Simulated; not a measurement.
# Mg2Ti2O6, LDA +U: a self-consistent calculation at fixed positions

Program: an electronic-structure code (development build), plane waves with its own PAW datasets. The cell matches entry 9011261 of the Crystallography Open Database, at 1.034 times its volume per atom.

## Input

Lengths are in Å, energies in eV and positions fractional. Keys for the starting density, mixing and convergence are left out.

```yaml
crystal:
  lattice:
    - [2.55581089, 1.47559882, 4.68516959]
    - [-2.55581089, 1.47559882, 4.68516959]
    - [0.0, -2.95119763, 4.68516959]
  atoms:
    - { symbol: Mg, position: [0.3557, 0.3557, 0.3557] }
    - { symbol: Mg, position: [0.6443, 0.6443, 0.6443] }
    - { symbol: Ti, position: [0.1451, 0.1451, 0.1451] }
    - { symbol: Ti, position: [0.8549, 0.8549, 0.8549] }
    - { symbol: O, position: [0.56226, 0.9519, 0.22489] }
    - { symbol: O, position: [0.22489, 0.56226, 0.9519] }
    - { symbol: O, position: [0.9519, 0.22489, 0.56226] }
    - { symbol: O, position: [0.43774, 0.0481, 0.77511] }
    - { symbol: O, position: [0.77511, 0.43774, 0.0481] }
    - { symbol: O, position: [0.0481, 0.77511, 0.43774] }
kpoints:
  mp_grid: { grid: [4, 4, 4], shift: [0.5, 0.5, 0.5] }
magnetization:
  spin_polarized: true
scf:
  occupations: { method: fermi_dirac }
hamiltonian:
  pseudopotentials: { kind: paw }
  xc: lda
  hubbard:
    projectors: all-electron-ortho-atomic
    sites: [{ species: Ti, l: d, u_eff: 1.15 }]
basis:
  ecutwfc: 420
```

## Result

- Free energy: -12048.7867 eV per cell, -1204.8787 eV per atom (its zero depends on the PAW datasets)
- Energy extrapolated to zero smearing: -12048.7867 eV per cell
- Valence electrons: 80
- k-points at the start of the run: 12
- Spin: collinear, with every site's spin moment under 0.01 μB

Electrons near each atom are the smooth valence density's integral over a sphere (radii in Å: Mg 1.40, Ti 1.40, O 0.95). The spheres may overlap, only waves up to 11 Å⁻¹ are summed, and the values aren't ionic charges.

| Atom | Electrons |
|---|---|
| Mg 1 | 9.51 |
| Mg 2 | 9.51 |
| Ti 3 | 11.90 |
| Ti 4 | 11.90 |
| O 5 | 5.72 |
| O 6 | 5.72 |
| O 7 | 5.72 |
| O 8 | 5.72 |
| O 9 | 5.72 |
| O 10 | 5.72 |

Long-wave Fourier components of the smooth valence density, as its integral over the cell times exp(-iG·r), in electrons:

| h k l | d, Å | Re | Im |
|---|---|---|---|
| 1 1 1 | 4.685 | -4.11 | 0.00 |
| 0 0 1 | 4.222 | 2.88 | 0.00 |
| 0 1 0 | 4.222 | 2.88 | 0.00 |
| 1 0 0 | 4.222 | 2.88 | 0.00 |
| 1 1 0 | 3.746 | -11.1 | 0.00 |
| 0 1 1 | 3.746 | -11.1 | 0.00 |
| 1 0 1 | 3.746 | -11.1 | 0.00 |
| 1 2 1 | 2.752 | -21.2 | 0.00 |
| 2 1 1 | 2.752 | -21.2 | 0.00 |
| 1 1 2 | 2.752 | -21.2 | 0.00 |
| 0 1 -1 | 2.556 | 14.2 | 0.00 |
| 1 0 -1 | 2.556 | 14.2 | 0.00 |
| 1 -1 0 | 2.556 | 14.2 | 0.00 |
| 2 2 1 | 2.373 | -0.61 | 0.00 |

This state isn't known to be the ground state.
